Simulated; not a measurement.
# LaGe2Os2, HSE06: a self-consistent calculation at fixed positions

Program: an electronic-structure code (development build), plane waves with its own PAW datasets. The cell is a known structure type with other elements put in, then strained and with its atoms displaced. It was generated, and needn't be a real material.

## Input

Lengths are in Å, energies in eV and positions fractional. Keys for the starting density, mixing and convergence are left out.

```yaml
crystal:
  lattice:
    - [0.051782, 4.294855, 0.057694]
    - [4.171629, 0.051782, 0.03814]
    - [2.067103, 2.105848, -4.998491]
  atoms:
    - { symbol: La, position: [0.011511, 0.974434, 0.019346] }
    - { symbol: Ge, position: [0.372857, 0.370089, 0.274137] }
    - { symbol: Ge, position: [0.643019, 0.601992, 0.74494] }
    - { symbol: Os, position: [0.770225, 0.257611, 0.464324], spin: -2.0 }
    - { symbol: Os, position: [0.249346, 0.755284, 0.484252], spin: 2.0 }
kpoints:
  mp_grid: { grid: [3, 3, 2], shift: [0, 0, 0] }
magnetization:
  spin_polarized: true
scf:
  occupations: { method: gaussian, width: 0.1437 }
hamiltonian:
  pseudopotentials: { kind: paw }
  xc: hse06
basis:
  ecutwfc: 420
```

## Result

The hybrid ran on the mesh above. Its free energy and density were then corrected to a 5×5×4 mesh, by adding the change that a PBE run showed between the two meshes.

- Free energy: -37619.8055 eV per cell, -7523.9611 eV per atom (its zero depends on the PAW datasets)
- Valence electrons: 71
- k-points at the start of the run: 10
- Spin: collinear
- Total spin moment of the cell: about -0.1 μB

Electrons near each atom are the smooth valence density's integral over a sphere (radii in Å: La 1.40, Ge 1.40, Os 1.40). The spheres may overlap, only waves up to 11 Å⁻¹ are summed, and the values aren't ionic charges. The spin moments are the program's own, from other spheres that don't overlap.

| Atom | Electrons | Spin moment, μB |
|---|---|---|
| La 1 | 8.24 | 0.00 |
| Ge 2 | 13.98 | 0.00 |
| Ge 3 | 13.41 | 0.00 |
| Os 4 | 15.15 | -0.03 |
| Os 5 | 15.17 | -0.03 |

Long-wave Fourier components of the smooth valence density, as its integral over the cell times exp(-iG·r), in electrons:

| h k l | d, Å | Re | Im |
|---|---|---|---|
| 0 0 1 | 5.045 | -20.6 | -4.99 |
| 1 0 0 | 3.988 | -7.19 | 0.21 |
| 1 0 1 | 3.913 | -9.39 | 0.51 |
| 0 1 0 | 3.878 | -10.8 | -0.49 |
| 0 1 1 | 3.830 | -8.54 | -0.29 |
| 1 1 1 | 3.028 | 4.99 | -1.69 |
| 1 -1 0 | 2.956 | 4.69 | -3.16 |
| 1 0 -1 | 2.682 | 15.8 | 0.75 |
| 0 1 -1 | 2.640 | 17.0 | 2.54 |
| 1 1 0 | 2.633 | 18.5 | -1.33 |
| 1 0 2 | 2.614 | 15.8 | -3.53 |
| 0 1 2 | 2.596 | 19.8 | -0.22 |
| 1 1 2 | 2.561 | 14.5 | 3.16 |
| 1 -1 -1 | 2.557 | 13.9 | -2.76 |

This state isn't known to be the ground state.
